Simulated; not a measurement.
# OsScSr2O6, PBE: a self-consistent calculation at fixed positions

Program: an electronic-structure code (development build), plane waves with its own PAW datasets. The cell is a known structure type with other elements put in, at an estimated volume. It was generated, and needn't be a real material.

## Input

Lengths are in Å, energies in eV and positions fractional. Keys for the starting density, mixing and convergence are left out.

```yaml
crystal:
  lattice:
    - [0.0, 4.04593885, 4.04593885]
    - [4.04593885, 0.0, 4.04593885]
    - [4.04593885, 4.04593885, 0.0]
  atoms:
    - { symbol: Os, position: [0.0, 0.0, 0.0], spin: 3.0 }
    - { symbol: Sc, position: [0.5, 0.5, 0.5] }
    - { symbol: Sr, position: [0.25, 0.25, 0.25] }
    - { symbol: Sr, position: [0.75, 0.75, 0.75] }
    - { symbol: O, position: [0.761991108, 0.238008892, 0.238008892] }
    - { symbol: O, position: [0.238008892, 0.761991108, 0.761991108] }
    - { symbol: O, position: [0.238008892, 0.761991108, 0.238008892] }
    - { symbol: O, position: [0.761991108, 0.238008892, 0.761991108] }
    - { symbol: O, position: [0.238008892, 0.238008892, 0.761991108] }
    - { symbol: O, position: [0.761991108, 0.761991108, 0.238008892] }
kpoints:
  mp_grid: { grid: [4, 4, 4], shift: [0.0, 0.0, 0.0] }
magnetization:
  spin_polarized: true
scf:
  occupations: { method: fermi_dirac, width: 0.0119 }
hamiltonian:
  pseudopotentials: { kind: paw }
  xc: pbe
basis:
  ecutwfc: 420
```

## Result

- Free energy: -24023.2824 eV per cell, -2402.3282 eV per atom (its zero depends on the PAW datasets)
- Energy extrapolated to zero smearing: -24023.2824 eV per cell
- Valence electrons: 83
- k-points at the start of the run: 8
- Spin: collinear
- Total spin moment of the cell: about 2.6 μB

Electrons near each atom are the smooth valence density's integral over a sphere (radii in Å: Os 1.40, Sc 1.40, Sr 1.40, O 0.95). The spheres may overlap, only waves up to 11 Å⁻¹ are summed, and the values aren't ionic charges. The spin moments are the program's own, from other spheres that don't overlap.

| Atom | Electrons | Spin moment, μB |
|---|---|---|
| Os 1 | 15.85 | 1.10 |
| Sc 2 | 10.00 | 0.02 |
| Sr 3 | 7.99 | 0.01 |
| Sr 4 | 7.99 | 0.01 |
| O 5 | 5.74 | 0.10 |
| O 6 | 5.74 | 0.10 |
| O 7 | 5.74 | 0.10 |
| O 8 | 5.74 | 0.10 |
| O 9 | 5.74 | 0.10 |
| O 10 | 5.74 | 0.10 |

Long-wave Fourier components of the smooth valence density, as the integral over the cell of the density times exp(-iG·r), in electrons:

| h k l | d, Å | Re | Im |
|---|---|---|---|
| 0 1 0 | 4.672 | 6.23 | 0.00 |
| 1 0 0 | 4.672 | 6.23 | 0.00 |
| 1 1 1 | 4.672 | 6.23 | 0.00 |
| 0 0 1 | 4.672 | 6.23 | 0.00 |
| 0 1 1 | 4.046 | 17.1 | 0.00 |
| 1 0 1 | 4.046 | 17.1 | 0.00 |
| 1 1 0 | 4.046 | 17.1 | 0.00 |
| 0 1 -1 | 2.861 | 14.6 | 0.00 |
| 1 0 -1 | 2.861 | 14.6 | 0.00 |
| 1 1 2 | 2.861 | 14.6 | 0.00 |
| 1 2 1 | 2.861 | 14.6 | 0.00 |
| 1 -1 0 | 2.861 | 14.6 | 0.00 |
| 2 1 1 | 2.861 | 14.6 | 0.00 |
| 0 1 2 | 2.440 | 1.25 | 0.00 |

This state isn't known to be the ground state.
